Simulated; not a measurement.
# N2Ti2I2, a composed functional: a self-consistent calculation at fixed positions

Program: an electronic-structure code (development build), plane waves with its own PAW datasets. The cell matches entry 1537488 of the Crystallography Open Database, at 1.045 times its volume per atom.

## Input

Lengths are in Å, energies in eV and positions fractional. Keys for the starting density, mixing and convergence are left out.

```yaml
crystal:
  lattice:
    - [3.9987451, 0.0, 0.0]
    - [0.0, 3.56650318, 0.0]
    - [0.0, 0.0, 9.08621223]
  atoms:
    - { symbol: "N", position: [0.0, 0.0, 0.97], spin: 0.0 }
    - { symbol: "N", position: [0.5, 0.5, 0.03], spin: 0.0 }
    - { symbol: Ti, position: [0.0, 0.5, 0.08], spin: 1.0 }
    - { symbol: Ti, position: [0.5, 0.0, 0.92], spin: 1.0 }
    - { symbol: I, position: [0.0, 0.0, 0.315], spin: 0.0 }
    - { symbol: I, position: [0.5, 0.5, 0.685], spin: 0.0 }
kpoints:
  mp_grid: { grid: [3, 3, 1], shift: [0, 0, 0] }
magnetization:
  spin_polarized: true
scf:
  occupations: { method: fermi_dirac }
hamiltonian:
  pseudopotentials: { kind: paw }
  xc:
    exchange: pbe
    correlation: pbe
    exx: { coeff: 0.36, omega: 0.236 }
basis:
  ecutwfc: 420
```

## Result

The hybrid ran on the mesh above. Its free energy and density were then corrected to a 5×5×2 mesh, by adding the change that a PBE run showed between the two meshes.

- Free energy: -20812.1939 eV per cell, -3468.6990 eV per atom (its zero depends on the PAW datasets)
- Valence electrons: 68
- k-points at the start of the run: 4
- Spin: collinear, with every site's spin moment under 0.01 μB

Electrons near each atom are the smooth valence density's integral over a sphere (radii in Å: N 1.02, Ti 1.40, I 1.40). The spheres may overlap, only waves up to 11 Å⁻¹ are summed, and the values aren't ionic charges.

| Atom | Electrons |
|---|---|
| N 1 | 5.01 |
| N 2 | 5.01 |
| Ti 3 | 11.24 |
| Ti 4 | 11.24 |
| I 5 | 15.17 |
| I 6 | 15.17 |

Long-wave Fourier components of the smooth valence density, as its integral over the cell times exp(-iG·r), in electrons:

| h k l | d, Å | Re | Im |
|---|---|---|---|
| 0 0 1 | 9.086 | 16.3 | 0.00 |
| 0 0 2 | 4.543 | -0.38 | 0.00 |
| 1 0 1 | 3.660 | 0.00 | -27.9 |
| 1 0 -1 | 3.660 | 0.00 | 27.9 |
| 0 1 1 | 3.320 | 0.00 | -11.5 |
| 0 1 -1 | 3.320 | 0.00 | 11.5 |
| 0 0 3 | 3.029 | 26.1 | 0.00 |
| 1 0 2 | 3.002 | 0.00 | 5.20 |
| 1 0 -2 | 3.002 | 0.00 | -5.20 |
| 0 1 2 | 2.805 | 0.00 | 27.6 |
| 0 1 -2 | 2.805 | 0.00 | -27.6 |
| 1 1 0 | 2.662 | 11.6 | 0.00 |
| 1 -1 0 | 2.662 | 11.6 | 0.00 |
| 1 1 1 | 2.554 | -11.8 | 0.00 |

This state isn't known to be the ground state.
